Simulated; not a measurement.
# NbH4, B3LYP5: a self-consistent calculation at fixed positions

Program: an electronic-structure code (development build), plane waves with its own PAW datasets. The system is an isolated atom, molecule or cluster in a periodic box.

## Input

Lengths are in Å, energies in eV and positions fractional. Keys for the starting density, mixing and convergence are left out.

```yaml
crystal:
  lattice:
    - [12.481727, 0.0, 0.0]
    - [0.0, 12.481727, 0.0]
    - [0.0, 0.0, 12.481727]
  atoms:
    - { symbol: Nb, position: [0.5, 0.5, 0.5], spin: 1 }
    - { symbol: H, position: [0.589896986, 0.589896986, 0.589896986] }
    - { symbol: H, position: [0.589896986, 0.410103014, 0.410103014] }
    - { symbol: H, position: [0.410103014, 0.589896986, 0.410103014] }
    - { symbol: H, position: [0.410103014, 0.410103014, 0.589896986] }
kpoints:
  mp_grid: { grid: [1, 1, 1], shift: [0, 0, 0] }
magnetization:
  spin_polarized: true
scf:
  occupations: { method: cold, width: 0.0398 }
hamiltonian:
  pseudopotentials: { kind: paw }
  xc: b3lyp5
basis:
  ecutwfc: 420
```

## Result

- Free energy: -4618.6378 eV per cell, -923.7276 eV per atom (its zero depends on the PAW datasets)
- Valence electrons: 17
- Spin: collinear
- Total spin moment of the cell: about 1.0 μB

Electrons near each atom are the smooth valence density's integral over a sphere (radii in Å: Nb 1.40, H 0.66). The spheres may overlap, only waves up to 11 Å⁻¹ are summed, and the values aren't ionic charges. The spin moments are the program's own, from other spheres that don't overlap.

| Atom | Electrons | Spin moment, μB |
|---|---|---|
| Nb 1 | 10.92 | 0.48 |
| H 2 | 0.63 | -0.02 |
| H 3 | 0.63 | -0.02 |
| H 4 | 0.63 | -0.02 |
| H 5 | 0.63 | -0.02 |

Long-wave Fourier components of the smooth valence density, as its integral over the cell times exp(-iG·r), in electrons:

| h k l | d, Å | Re | Im |
|---|---|---|---|
| 0 0 1 | 12.482 | -15.7 | 0.00 |
| 0 1 0 | 12.482 | -15.6 | 0.00 |
| 1 0 0 | 12.482 | -15.6 | 0.00 |
| 0 1 1 | 8.826 | 14.5 | 0.00 |
| 0 1 -1 | 8.826 | 14.5 | 0.00 |
| 1 0 1 | 8.826 | 14.5 | 0.00 |
| 1 0 -1 | 8.826 | 14.5 | 0.00 |
| 1 1 0 | 8.826 | 14.5 | 0.00 |
| 1 -1 0 | 8.826 | 14.5 | 0.00 |
| 1 1 1 | 7.206 | -13.5 | -0.69 |
| 1 1 -1 | 7.206 | -13.5 | 0.69 |
| 1 -1 1 | 7.206 | -13.5 | 0.69 |
| 1 -1 -1 | 7.206 | -13.5 | -0.69 |
| 0 0 2 | 6.241 | 12.3 | 0.00 |

This state isn't known to be the ground state.
